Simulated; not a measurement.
# Bi2Fe2O6, PBE +U: a self-consistent calculation at fixed positions

Program: an electronic-structure code (development build), plane waves with its own PAW datasets. The cell matches entry 2102910 of the Crystallography Open Database, at 0.981 times its volume per atom.

## Input

Lengths are in Å, energies in eV and positions fractional. Keys for the starting density, mixing and convergence are left out.

```yaml
crystal:
  lattice:
    - [2.77668081, 1.60311992, 4.60571026]
    - [-2.77668081, 1.60311992, 4.60571026]
    - [0.0, -3.20623984, 4.60571026]
  atoms:
    - { symbol: Bi, position: [0.0, 0.0, 0.0] }
    - { symbol: Bi, position: [0.5, 0.5, 0.5] }
    - { symbol: Fe, position: [0.22067, 0.22067, 0.22067], spin: 4.0 }
    - { symbol: Fe, position: [0.72067, 0.72067, 0.72067], spin: -4.0 }
    - { symbol: O, position: [0.40026, 0.52246, 0.93496] }
    - { symbol: O, position: [0.93496, 0.40026, 0.52246] }
    - { symbol: O, position: [0.52246, 0.93496, 0.40026] }
    - { symbol: O, position: [0.43496, 0.02246, 0.90026] }
    - { symbol: O, position: [0.02246, 0.90026, 0.43496] }
    - { symbol: O, position: [0.90026, 0.43496, 0.02246] }
kpoints:
  mp_grid: { grid: [4, 4, 4], shift: [0.0, 0.0, 0.0] }
magnetization:
  spin_polarized: true
scf:
  occupations: { method: fermi_dirac }
  lower_state_search: "off"
hamiltonian:
  pseudopotentials: { kind: paw }
  xc: pbe
  hubbard:
    projectors: all-electron-ortho-atomic
    sites: [{ species: Fe, l: d, u_eff: 3.2 }]
basis:
  ecutwfc: 420
```

## Result

- Free energy: -37153.1156 eV per cell, -3715.3116 eV per atom (its zero depends on the PAW datasets)
- Energy extrapolated to zero smearing: -37153.1155 eV per cell
- Valence electrons: 98
- k-points at the start of the run: 14
- Spin: collinear
- Total spin moment of the cell: about 0.0 μB

Electrons near each atom are the smooth valence density's integral over a sphere (radii in Å: Bi 1.40, Fe 1.40, O 0.95). The spheres may overlap, only waves up to 11 Å⁻¹ are summed, and the values aren't ionic charges. The spin moments are the program's own, from other spheres that don't overlap.

| Atom | Electrons | Spin moment, μB |
|---|---|---|
| Bi 1 | 12.67 | 0.00 |
| Bi 2 | 12.67 | 0.00 |
| Fe 3 | 15.93 | 3.73 |
| Fe 4 | 15.93 | -3.73 |
| O 5 | 5.70 | 0.05 |
| O 6 | 5.70 | 0.05 |
| O 7 | 5.70 | 0.05 |
| O 8 | 5.70 | -0.05 |
| O 9 | 5.70 | -0.05 |
| O 10 | 5.70 | -0.05 |

Long-wave Fourier components of the smooth valence density, as its integral over the cell times exp(-iG·r), in electrons:

| h k l | d, Å | Re | Im |
|---|---|---|---|
| 0 1 1 | 3.947 | -9.94 | -15.8 |
| 1 0 1 | 3.947 | -9.94 | -15.8 |
| 1 1 0 | 3.947 | -9.94 | -15.8 |
| 1 2 1 | 2.806 | 26.1 | 8.42 |
| 2 1 1 | 2.806 | 26.1 | 8.42 |
| 1 1 2 | 2.806 | 26.1 | 8.42 |
| 1 -1 0 | 2.777 | 26.3 | 0.00 |
| 0 1 -1 | 2.777 | 26.3 | 0.00 |
| 1 0 -1 | 2.777 | 26.3 | 0.00 |
| 0 2 1 | 2.378 | 8.38 | -6.67 |
| 2 0 1 | 2.378 | -8.38 | 6.67 |
| 0 1 2 | 2.378 | -8.38 | 6.67 |
| 1 0 2 | 2.378 | 8.38 | -6.67 |
| 1 2 0 | 2.378 | -8.38 | 6.67 |

This state isn't known to be the ground state.
